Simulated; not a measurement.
# AuAgO6H3, r2SCAN: a self-consistent calculation at fixed positions

Program: an electronic-structure code (development build), plane waves with its own PAW datasets. The cell is a known structure type with other elements put in, at an estimated volume, with no exact symmetry. It was generated, and needn't be a real material.

## Input

Lengths are in Å, energies in eV and positions fractional. Keys for the starting density, mixing and convergence are left out.

```yaml
crystal:
  lattice:
    - [4.442802, 0.0, 0.0]
    - [2.162176, 4.405567, 0.0]
    - [1.214686, 1.816647, 4.701784]
  atoms:
    - { symbol: Au, position: [0.0, 0.0, 0.0] }
    - { symbol: Ag, position: [0.52212, 0.52248, 0.48254] }
    - { symbol: O, position: [0.7799, 0.4264, 0.7348] }
    - { symbol: O, position: [0.5422, 0.89, 0.3179] }
    - { symbol: O, position: [0.5049, 0.1288, 0.6672] }
    - { symbol: H, position: [0.692883, 0.131804, 0.69924] }
    - { symbol: O, position: [0.271, 0.5785, 0.2407] }
    - { symbol: O, position: [0.87, 0.3415, 0.2739] }
    - { symbol: H, position: [0.938767, 0.269294, 0.44834] }
    - { symbol: O, position: [0.1726, 0.6679, 0.7013] }
    - { symbol: H, position: [0.208726, 0.547688, 0.885459] }
kpoints:
  mp_grid: { grid: [5, 5, 4], shift: [0.5, 0.0, 0.0] }
magnetization:
  spin_polarized: false
scf:
  occupations: { method: fermi_dirac }
  lower_state_search: "off"
hamiltonian:
  pseudopotentials: { kind: paw }
  xc: r2scan
basis:
  ecutwfc: 500
```

## Result

- Free energy: -24202.2900 eV per cell, -2200.2082 eV per atom (its zero depends on the PAW datasets)
- Energy extrapolated to zero smearing: -24202.2155 eV per cell
- Valence electrons: 77
- k-points at the start of the run: 51
- Spin: not polarised

Electrons near each atom are the smooth valence density's integral over a sphere (radii in Å: Au 1.40, Ag 1.40, O 0.95, H 0.66). The spheres may overlap, only waves up to 11 Å⁻¹ are summed, and the values aren't ionic charges.

| Atom | Electrons |
|---|---|
| Au 1 | 18.04 |
| Ag 2 | 21.93 |
| O 3 | 5.88 |
| O 4 | 5.71 |
| O 5 | 6.00 |
| H 6 | 1.39 |
| O 7 | 5.83 |
| O 8 | 6.02 |
| H 9 | 1.34 |
| O 10 | 6.03 |
| H 11 | 1.27 |

Long-wave Fourier components of the smooth valence density, as its integral over the cell times exp(-iG·r), in electrons:

| h k l | d, Å | Re | Im |
|---|---|---|---|
| 0 0 1 | 4.702 | -8.09 | -1.16 |
| 0 1 0 | 4.109 | -7.41 | 0.95 |
| 1 0 0 | 3.981 | -3.59 | 2.97 |
| 0 1 1 | 3.859 | 27.8 | 0.44 |
| 1 1 0 | 3.654 | 27.3 | -2.93 |
| 1 1 1 | 3.622 | -4.12 | 3.56 |
| 1 0 1 | 3.135 | 26.2 | -1.54 |
| 1 0 -1 | 2.950 | 26.4 | -4.37 |
| 0 1 -1 | 2.656 | 17.3 | -1.79 |
| 1 1 -1 | 2.469 | 6.58 | 2.83 |
| 0 1 2 | 2.458 | 4.30 | 0.01 |
| 1 1 2 | 2.439 | 23.7 | -1.94 |
| 1 2 1 | 2.432 | 11.9 | -1.47 |
| 1 -1 0 | 2.427 | 2.79 | 2.54 |

This state isn't known to be the ground state.
